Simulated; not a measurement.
# FeAl, PBE with spin-orbit coupling: a self-consistent calculation at fixed positions

Program: an electronic-structure code (development build), plane waves with its own PAW datasets. The cell matches entry 1541193 of the Crystallography Open Database, at 0.999 times its volume per atom.

## Input

Lengths are in Å, energies in eV and positions fractional. Keys for the starting density, mixing and convergence are left out.

```yaml
crystal:
  lattice:
    - [2.909161, 0.0, 0.0]
    - [0.0, 2.909161, 0.0]
    - [0.0, 0.0, 2.909161]
  atoms:
    - { symbol: Fe, position: [0.5, 0.5, 0.5], spin: 4, spin_axis: [0.23213, -0.71013, 0.66471] }
    - { symbol: Al, position: [0.0, 0.0, 0.0] }
kpoints:
  mp_grid: { grid: [6, 6, 6], shift: [0.5, 0.5, 0.5] }
magnetization:
  noncollinear: true
  spin_orbit: true
scf:
  occupations: { method: fermi_dirac }
hamiltonian:
  pseudopotentials: { kind: paw_fr }
  xc: pbe
basis:
  ecutwfc: 420
```

## Result

- Free energy: -5018.8416 eV per cell, -2509.4208 eV per atom (its zero depends on the PAW datasets)
- Energy extrapolated to zero smearing: -5018.8055 eV per cell
- Valence electrons: 19
- k-points at the start of the run: 108
- Spin: spinor wavefunctions
- Total spin moment of the cell: about (-0.2, 0.6, -0.6) μB

Electrons near each atom are the smooth valence density's integral over a sphere (radii in Å: Fe 1.40, Al 1.40). The spheres may overlap, only waves up to 11 Å⁻¹ are summed, and the values aren't ionic charges. The spin moments are the program's own, under a smooth weight round each atom that overlaps its neighbours', so an atom can show some of a neighbour's spin and they needn't add up to the total.

| Atom | Electrons | Spin moment (x, y, z), μB |
|---|---|---|
| Fe 1 | 15.95 | -0.20, 0.61, -0.57 |
| Al 2 | 2.59 | 0.00, -0.01, 0.01 |

Long-wave Fourier components of the smooth valence density, as its integral over the cell times exp(-iG·r), in electrons:

| h k l | d, Å | Re | Im |
|---|---|---|---|
| 0 0 1 | 2.909 | -10.8 | 0.00 |
| 0 1 0 | 2.909 | -10.8 | 0.00 |
| 1 0 0 | 2.909 | -10.8 | 0.00 |
| 0 1 1 | 2.057 | 8.47 | 0.00 |
| 0 1 -1 | 2.057 | 8.47 | 0.00 |
| 1 0 1 | 2.057 | 8.47 | 0.00 |
| 1 0 -1 | 2.057 | 8.47 | 0.00 |
| 1 1 0 | 2.057 | 8.47 | 0.00 |
| 1 -1 0 | 2.057 | 8.47 | 0.00 |
| 1 1 1 | 1.680 | -7.08 | 0.00 |
| 1 1 -1 | 1.680 | -7.08 | 0.00 |
| 1 -1 1 | 1.680 | -7.08 | 0.00 |
| 1 -1 -1 | 1.680 | -7.08 | 0.00 |
| 0 0 2 | 1.455 | 5.54 | 0.00 |

This state isn't known to be the ground state.
